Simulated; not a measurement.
# Yb2Br4, PBE +U with spin-orbit coupling: a self-consistent calculation at fixed positions

Program: an electronic-structure code (development build), plane waves with its own PAW datasets. The cell is strained, with displaced atoms. It was generated, and needn't be a real material.

## Input

Lengths are in Å, energies in eV and positions fractional. Keys for the starting density, mixing and convergence are left out.

```yaml
crystal:
  lattice:
    - [6.737453, 0.052718, 0.082091]
    - [0.055104, 6.970058, -0.020329]
    - [0.054108, -0.012819, 4.096312]
  atoms:
    - { symbol: Yb, position: [0.00221, 0.993315, 0.001565], spin: 1, spin_axis: [0.01321, -0.00313, 0.99991] }
    - { symbol: Yb, position: [0.499184, 0.504445, 0.496349], spin: 1, spin_axis: [0.01321, -0.00313, 0.99991] }
    - { symbol: Br, position: [0.257108, 0.345093, 0.004649] }
    - { symbol: Br, position: [0.729519, 0.655367, 0.004729] }
    - { symbol: Br, position: [0.756714, 0.154522, 0.507811] }
    - { symbol: Br, position: [0.240183, 0.842102, 0.507073] }
kpoints:
  mp_grid: { grid: [3, 3, 5], shift: [0.0, 0.5, 0.0] }
magnetization:
  noncollinear: true
  spin_orbit: true
scf:
  occupations: { method: fermi_dirac }
hamiltonian:
  pseudopotentials: { kind: paw_fr }
  xc: pbe
  hubbard:
    projectors: all-electron-ortho-atomic
    sites: [{ species: Yb, l: f, u_eff: 5.47 }]
basis:
  ecutwfc: 420
```

## Result

- Free energy: -38766.8430 eV per cell, -6461.1405 eV per atom (its zero depends on the PAW datasets)
- Energy extrapolated to zero smearing: -38766.8430 eV per cell
- Valence electrons: 76
- k-points at the start of the run: 45
- Spin: spinor wavefunctions, with every site's spin moment under 0.01 μB

Electrons near each atom are the smooth valence density's integral over a sphere (radii in Å: Yb 1.40, Br 1.40). The spheres may overlap, only waves up to 11 Å⁻¹ are summed, and the values aren't ionic charges.

| Atom | Electrons |
|---|---|
| Yb 1 | 22.12 |
| Yb 2 | 22.14 |
| Br 3 | 6.15 |
| Br 4 | 6.17 |
| Br 5 | 6.15 |
| Br 6 | 6.18 |

Eigenvalues of the Hubbard occupation matrices (spin and orbital together):

- Yb 1 4f: 1.00 1.00 1.00 1.00 1.00 1.00 1.00 1.00 1.00 1.00 1.00 1.00 1.00 1.00
- Yb 2 4f: 1.00 1.00 1.00 1.00 1.00 1.00 1.00 1.00 1.00 1.00 1.00 1.00 1.00 1.00

Long-wave Fourier components of the smooth valence density, as the integral over the cell of the density times exp(-iG·r), in electrons:

| h k l | d, Å | Re | Im |
|---|---|---|---|
| 0 1 0 | 6.969 | -0.09 | 1.58 |
| 1 0 0 | 6.735 | -0.42 | -0.45 |
| 1 1 0 | 4.882 | 41.2 | -0.03 |
| 1 -1 0 | 4.805 | 40.9 | -0.05 |
| 0 0 1 | 4.095 | 0.00 | -0.47 |
| 0 1 -1 | 3.541 | 27.6 | -0.35 |
| 1 0 1 | 3.539 | 34.9 | 0.09 |
| 0 1 1 | 3.521 | 27.6 | 0.77 |
| 0 2 0 | 3.485 | 30.3 | 0.45 |
| 1 0 -1 | 3.460 | 34.6 | -0.46 |
| 2 0 0 | 3.368 | 21.4 | -1.03 |
| 1 1 1 | 3.159 | -10.4 | 0.40 |
| 1 -1 1 | 3.152 | 10.5 | -2.25 |
| 1 1 -1 | 3.116 | -10.1 | 0.72 |

This state isn't known to be the ground state.
